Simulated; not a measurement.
# Er2S2, a composed functional: a self-consistent calculation at fixed positions

Program: an electronic-structure code (development build), plane waves with its own PAW datasets. The cell matches entry 1527342 of the Crystallography Open Database, at 1.049 times its volume per atom.

## Input

Lengths are in Å, energies in eV and positions fractional. Keys for the starting density, mixing and convergence are left out.

```yaml
crystal:
  lattice:
    - [2.764501, 5.529002, 2.764501]
    - [2.764501, 0.0, 2.764501]
    - [-2.764501, 0.0, 2.764501]
  atoms:
    - { symbol: Er, position: [0.0, 0.0, 0.0], spin: 3.0 }
    - { symbol: Er, position: [0.5, 0.0, 0.5], spin: 3.0 }
    - { symbol: S, position: [0.0, 0.5, 0.5] }
    - { symbol: S, position: [0.5, 0.5, 0.0] }
kpoints:
  mp_grid: { grid: [3, 6, 5], shift: [0.0, 0.0, 0.0] }
magnetization:
  spin_polarized: true
scf:
  occupations: { method: gaussian, width: 0.01 }
hamiltonian:
  pseudopotentials: { kind: paw }
  xc: { exchange: pbe, correlation: pbe }
basis:
  ecutwfc: 420
```

## Result

- Free energy: -25987.0469 eV per cell, -6496.7617 eV per atom (its zero depends on the PAW datasets)
- Energy extrapolated to zero smearing: -25987.0466 eV per cell
- Valence electrons: 56
- k-points at the start of the run: 46 (the crystal's symmetry wasn't imposed)
- Spin: collinear
- Total spin moment of the cell: about 4.6 μB

Electrons near each atom are the smooth valence density's integral over a sphere (radii in Å: Er 1.40, S 1.32). The spheres may overlap, only waves up to 11 Å⁻¹ are summed, and the values aren't ionic charges. The spin moments are the program's own, from other spheres that don't overlap.

| Atom | Electrons | Spin moment, μB |
|---|---|---|
| Er 1 | 20.03 | 2.40 |
| Er 2 | 20.03 | 2.40 |
| S 3 | 5.50 | -0.01 |
| S 4 | 5.50 | -0.01 |

Long-wave Fourier components of the smooth valence density, as its integral over the cell times exp(-iG·r), in electrons:

| h k l | d, Å | Re | Im |
|---|---|---|---|
| 0 1 0 | 3.192 | 24.3 | 0.00 |
| 1 0 1 | 3.192 | 24.3 | 0.00 |
| 1 0 -1 | 3.192 | 24.3 | 0.00 |
| 2 1 0 | 3.192 | 24.3 | 0.00 |
| 1 1 1 | 2.764 | 32.1 | 0.00 |
| 1 1 -1 | 2.764 | 32.1 | 0.00 |
| 2 0 0 | 2.764 | 32.1 | 0.00 |
| 0 0 2 | 1.955 | 21.3 | 0.00 |
| 1 -1 1 | 1.955 | 21.3 | 0.00 |
| 1 -1 -1 | 1.955 | 21.3 | 0.00 |
| 2 2 0 | 1.955 | 21.3 | 0.00 |
| 3 1 1 | 1.955 | 21.3 | 0.00 |
| 3 1 -1 | 1.955 | 21.3 | 0.00 |
| 0 1 2 | 1.667 | 15.7 | 0.00 |

This state isn't known to be the ground state. An open f shell has many self-consistent states, and a run often ends in a higher one.
